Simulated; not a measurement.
# Si2Hg2, ωPBEh: a self-consistent calculation at fixed positions

Program: an electronic-structure code (development build), plane waves with its own PAW datasets. The cell is a known structure type with other elements put in, at an estimated volume. It was generated, and needn't be a real material.

## Input

Lengths are in Å, energies in eV and positions fractional. Keys for the starting density, mixing and convergence are left out.

```yaml
crystal:
  lattice:
    - [3.188469, 0.0, 0.0]
    - [-1.594235, 2.76131, 0.0]
    - [-1.594235, 0.920437, 9.602902]
  atoms:
    - { symbol: Si, position: [0.37457, 0.62543, 0.12371] }
    - { symbol: Si, position: [0.62543, 0.37457, 0.87629] }
    - { symbol: Hg, position: [0.8782, 0.1218, 0.6346] }
    - { symbol: Hg, position: [0.1218, 0.8782, 0.3654] }
kpoints:
  mp_grid: { grid: [5, 5, 1], shift: [0, 0, 0] }
magnetization:
  spin_polarized: false
scf:
  occupations: { method: fermi_dirac }
hamiltonian:
  pseudopotentials: { kind: paw }
  xc: wpbeh
basis:
  ecutwfc: 420
```

## Result

The hybrid ran on the mesh above. Its free energy and density were then corrected to a 7×7×2 mesh, by adding the change that a PBE run showed between the two meshes.

- Free energy: -28881.0976 eV per cell, -7220.2744 eV per atom (its zero depends on the PAW datasets)
- Valence electrons: 48
- k-points at the start of the run: 9
- Spin: not polarised

Electrons near each atom are the smooth valence density's integral over a sphere (radii in Å: Si 1.40, Hg 1.40). The spheres may overlap, only waves up to 11 Å⁻¹ are summed, and the values aren't ionic charges.

| Atom | Electrons |
|---|---|
| Si 1 | 2.82 |
| Si 2 | 2.82 |
| Hg 3 | 18.58 |
| Hg 4 | 18.58 |

Long-wave Fourier components of the smooth valence density, as its integral over the cell times exp(-iG·r), in electrons:

| h k l | d, Å | Re | Im |
|---|---|---|---|
| 0 0 1 | 9.603 | -20.2 | 0.00 |
| 0 0 2 | 4.801 | -3.85 | 0.00 |
| 0 0 3 | 3.201 | 20.0 | 0.00 |
| 0 1 0 | 2.749 | 15.7 | 0.00 |
| 1 0 0 | 2.749 | 15.7 | 0.00 |
| 1 -1 -1 | 2.749 | 15.7 | 0.00 |
| 1 -1 0 | 2.712 | 0.92 | 0.00 |
| 0 1 1 | 2.712 | 0.92 | 0.00 |
| 1 0 -1 | 2.712 | 0.92 | 0.00 |
| 1 -1 -2 | 2.578 | -22.7 | 0.00 |
| 0 1 -1 | 2.578 | -22.7 | 0.00 |
| 1 0 1 | 2.578 | -22.7 | 0.00 |
| 1 -1 1 | 2.490 | -15.5 | 0.00 |
| 0 1 2 | 2.490 | -15.5 | 0.00 |

This state isn't known to be the ground state.
